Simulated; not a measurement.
# Bi4O4I4, r2SCAN: a self-consistent calculation at fixed positions

Program: an electronic-structure code (development build), plane waves with its own PAW datasets. The cell is a slab in vacuum. It was generated, and needn't be a real material.

## Input

Lengths are in Å, energies in eV and positions fractional. Keys for the starting density, mixing and convergence are left out.

```yaml
crystal:
  lattice:
    - [4.041537, 0.0, 0.0]
    - [-0.005517, -7.132713, 0.0]
    - [0.0, 0.0, 23.18965972]
  atoms:
    - { symbol: Bi, position: [0.001038, 0.125061, 0.36709622] }
    - { symbol: Bi, position: [0.978052, 0.132332, 0.54490405] }
    - { symbol: Bi, position: [0.51289, 0.863502, 0.45612277] }
    - { symbol: Bi, position: [0.507167, 0.874491, 0.63345732] }
    - { symbol: O, position: [0.966041, 0.009935, 0.45899996] }
    - { symbol: O, position: [0.028885, 0.994375, 0.63174721] }
    - { symbol: O, position: [0.502382, 0.00305, 0.36654268] }
    - { symbol: O, position: [0.513319, 0.996773, 0.5397782] }
    - { symbol: I, position: [0.97354, 0.660032, 0.36915436] }
    - { symbol: I, position: [0.021554, 0.663123, 0.54506531] }
    - { symbol: I, position: [0.498355, 0.330289, 0.45760637] }
    - { symbol: I, position: [0.516016, 0.339289, 0.62727465] }
kpoints:
  mp_grid: { grid: [5, 3, 1], shift: [0.0, 0.5, 0.0] }
magnetization:
  spin_polarized: false
scf:
  occupations: { method: fermi_dirac }
  lower_state_search: "off"
hamiltonian:
  pseudopotentials: { kind: paw }
  xc: r2scan
efield:
  axis: 3
  dipole_correction: true
basis:
  ecutwfc: 500
```

## Result

- Free energy: -82026.8686 eV per cell, -6835.5724 eV per atom (its zero depends on the PAW datasets)
- Energy extrapolated to zero smearing: -82026.8681 eV per cell
- Valence electrons: 152
- k-points at the start of the run: 8
- Spin: not polarised

Electrons near each atom are the smooth valence density's integral over a sphere (radii in Å: Bi 1.40, O 0.95, I 1.40). The spheres may overlap, only waves up to 11 Å⁻¹ are summed, and the values aren't ionic charges.

| Atom | Electrons |
|---|---|
| Bi 1 | 12.66 |
| Bi 2 | 12.86 |
| Bi 3 | 12.83 |
| Bi 4 | 12.67 |
| O 5 | 5.80 |
| O 6 | 5.72 |
| O 7 | 5.70 |
| O 8 | 5.80 |
| I 9 | 15.15 |
| I 10 | 15.21 |
| I 11 | 15.22 |
| I 12 | 15.17 |

Long-wave Fourier components of the smooth valence density, as its integral over the cell times exp(-iG·r), in electrons:

| h k l | d, Å | Re | Im |
|---|---|---|---|
| 0 0 1 | 23.190 | -123 | 0.04 |
| 0 0 2 | 11.595 | 56.6 | -0.58 |
| 0 0 3 | 7.730 | 7.12 | 1.44 |
| 0 1 0 | 7.133 | 26.6 | -0.26 |
| 0 1 1 | 6.817 | -18.0 | 0.49 |
| 0 1 -1 | 6.817 | -24.6 | 0.61 |
| 0 1 2 | 6.075 | 5.44 | -0.77 |
| 0 1 -2 | 6.075 | 12.8 | -1.40 |
| 0 0 4 | 5.797 | -34.1 | -1.85 |
| 0 1 3 | 5.242 | 2.14 | 0.50 |
| 0 1 -3 | 5.242 | 1.68 | 1.90 |
| 0 0 5 | 4.638 | 20.8 | 1.18 |
| 0 1 4 | 4.499 | 0.12 | 0.31 |
| 0 1 -4 | 4.499 | -11.0 | -1.54 |

This state isn't known to be the ground state.
